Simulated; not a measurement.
# Sn2Pt6O8, r2SCAN: a self-consistent calculation at fixed positions

Program: an electronic-structure code (development build), plane waves with its own PAW datasets. The cell is a known structure type with other elements put in, then strained and with its atoms displaced. It was generated, and needn't be a real material.

## Input

Lengths are in Å, energies in eV and positions fractional. Keys for the starting density, mixing and convergence are left out.

```yaml
crystal:
  lattice:
    - [5.895891, 0.172946, 0.172688]
    - [0.172946, 5.761728, -0.137929]
    - [0.172688, -0.137929, 5.656316]
  atoms:
    - { symbol: Sn, position: [0.023512, 0.982212, 0.990993] }
    - { symbol: Sn, position: [0.495994, 0.519538, 0.516277] }
    - { symbol: Pt, position: [0.271101, 0.967725, 0.539315] }
    - { symbol: Pt, position: [0.50878, 0.747233, 0.008434] }
    - { symbol: Pt, position: [0.749807, 0.040582, 0.473878] }
    - { symbol: Pt, position: [0.514577, 0.261226, 0.014124] }
    - { symbol: Pt, position: [0.018374, 0.469255, 0.737829] }
    - { symbol: Pt, position: [0.985292, 0.475303, 0.264877] }
    - { symbol: O, position: [0.262197, 0.244228, 0.244723] }
    - { symbol: O, position: [0.236285, 0.722813, 0.775557] }
    - { symbol: O, position: [0.758936, 0.738538, 0.242385] }
    - { symbol: O, position: [0.769248, 0.24089, 0.758059] }
    - { symbol: O, position: [0.737611, 0.795303, 0.757004] }
    - { symbol: O, position: [0.731045, 0.270565, 0.265953] }
    - { symbol: O, position: [0.259693, 0.257887, 0.737767] }
    - { symbol: O, position: [0.220913, 0.767699, 0.270294] }
kpoints:
  mp_grid: { grid: [3, 3, 3], shift: [0.0, 0.0, 0.5] }
magnetization:
  spin_polarized: false
scf:
  occupations: { method: fermi_dirac }
  lower_state_search: "off"
hamiltonian:
  pseudopotentials: { kind: paw }
  xc: r2scan
basis:
  ecutwfc: 500
```

## Result

- Free energy: -91829.3831 eV per cell, -5739.3364 eV per atom (its zero depends on the PAW datasets)
- Energy extrapolated to zero smearing: -91829.3253 eV per cell
- Valence electrons: 184
- k-points at the start of the run: 14
- Spin: not polarised

Electrons near each atom are the smooth valence density's integral over a sphere (radii in Å: Sn 1.40, Pt 1.40, O 0.95). The spheres may overlap, only waves up to 11 Å⁻¹ are summed, and the values aren't ionic charges.

| Atom | Electrons |
|---|---|
| Sn 1 | 12.20 |
| Sn 2 | 12.20 |
| Pt 3 | 17.45 |
| Pt 4 | 17.23 |
| Pt 5 | 17.54 |
| Pt 6 | 17.37 |
| Pt 7 | 17.51 |
| Pt 8 | 17.33 |
| O 9 | 5.73 |
| O 10 | 5.82 |
| O 11 | 5.74 |
| O 12 | 5.80 |
| O 13 | 5.69 |
| O 14 | 5.95 |
| O 15 | 5.87 |
| O 16 | 5.73 |

Long-wave Fourier components of the smooth valence density, as its integral over the cell times exp(-iG·r), in electrons:

| h k l | d, Å | Re | Im |
|---|---|---|---|
| 1 0 0 | 5.880 | -1.64 | 0.07 |
| 0 1 0 | 5.749 | -1.30 | -3.64 |
| 0 0 1 | 5.643 | -1.80 | 0.88 |
| 1 1 0 | 4.243 | -0.63 | -3.39 |
| 1 0 1 | 4.204 | 1.04 | 1.79 |
| 0 1 -1 | 4.134 | -3.72 | 0.40 |
| 1 -1 0 | 3.990 | -13.4 | 3.25 |
| 1 0 -1 | 3.951 | -15.5 | -0.38 |
| 0 1 1 | 3.928 | -5.78 | 3.74 |
| 1 1 1 | 3.403 | 0.85 | 1.61 |
| 1 -1 1 | 3.384 | 4.38 | -3.02 |
| 1 1 -1 | 3.380 | -1.89 | 0.39 |
| 1 -1 -1 | 3.145 | 13.9 | -4.53 |
| 2 0 0 | 2.940 | 3.16 | -4.05 |

This state isn't known to be the ground state.
